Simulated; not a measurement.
# Gd4I5, PBE: a self-consistent calculation at fixed positions

Program: an electronic-structure code (development build), plane waves with its own PAW datasets. The cell is a known structure type with other elements put in, at an estimated volume. It was generated, and needn't be a real material.

## Input

Lengths are in Å, energies in eV and positions fractional. Keys for the starting density, mixing and convergence are left out.

```yaml
crystal:
  lattice:
    - [0.0, 4.076499, 0.0]
    - [9.402345, -2.038249, 0.0]
    - [1.946597, 0.0, -8.384865]
  atoms:
    - { symbol: Gd, position: [0.6388, 0.2776, 0.9288] }
    - { symbol: Gd, position: [0.3612, 0.7224, 0.0712] }
    - { symbol: Gd, position: [0.0001, 0.0002, 0.1979] }
    - { symbol: Gd, position: [0.9999, 0.9998, 0.8021] }
    - { symbol: I, position: [0.5, 0.0, 0.5] }
    - { symbol: I, position: [0.1722, 0.3444, 0.1755] }
    - { symbol: I, position: [0.8278, 0.6556, 0.8245] }
    - { symbol: I, position: [0.1678, 0.3356, 0.6553] }
    - { symbol: I, position: [0.8322, 0.6644, 0.3447] }
kpoints:
  mp_grid: { grid: [5, 2, 2], shift: [0.5, 0.0, 0.5] }
magnetization:
  spin_polarized: false
scf:
  occupations: { method: gaussian, width: 0.0393 }
  lower_state_search: "off"
hamiltonian:
  pseudopotentials: { kind: paw }
  xc: pbe
basis:
  ecutwfc: 420
```

## Result

- Free energy: -74873.8171 eV per cell, -8319.3130 eV per atom (its zero depends on the PAW datasets)
- Energy extrapolated to zero smearing: -74873.8049 eV per cell
- Valence electrons: 157
- k-points at the start of the run: 10
- Spin: not polarised

Electrons near each atom are the smooth valence density's integral over a sphere (radii in Å: Gd 1.40, I 1.40). The spheres may overlap, only waves up to 11 Å⁻¹ are summed, and the values aren't ionic charges.

| Atom | Electrons |
|---|---|
| Gd 1 | 15.87 |
| Gd 2 | 15.87 |
| Gd 3 | 15.85 |
| Gd 4 | 15.85 |
| I 5 | 15.13 |
| I 6 | 15.16 |
| I 7 | 15.16 |
| I 8 | 15.16 |
| I 9 | 15.16 |

Long-wave Fourier components of the smooth valence density, as the integral over the cell of the density times exp(-iG·r), in electrons:

| h k l | d, Å | Re | Im |
|---|---|---|---|
| 0 1 0 | 9.159 | 9.52 | 0.00 |
| 0 0 1 | 8.385 | 21.2 | 0.00 |
| 0 1 1 | 7.026 | 3.93 | 0.00 |
| 0 1 -1 | 5.587 | -20.1 | 0.00 |
| 0 2 0 | 4.579 | -7.73 | 0.00 |
| 0 2 1 | 4.466 | -26.2 | 0.00 |
| 0 0 2 | 4.192 | -15.9 | 0.00 |
| 0 1 2 | 4.187 | -14.4 | 0.00 |
| 1 -1 0 | 3.979 | 20.6 | 0.00 |
| 1 0 0 | 3.979 | 20.6 | 0.00 |
| 0 2 -1 | 3.684 | -21.0 | 0.00 |
| 1 -1 -1 | 3.665 | -5.60 | 0.00 |
| 1 0 1 | 3.665 | -5.60 | 0.00 |
| 1 0 -1 | 3.528 | 13.3 | 0.00 |

This state isn't known to be the ground state. Spin polarisation was switched off, and a magnetic state may lie much lower.
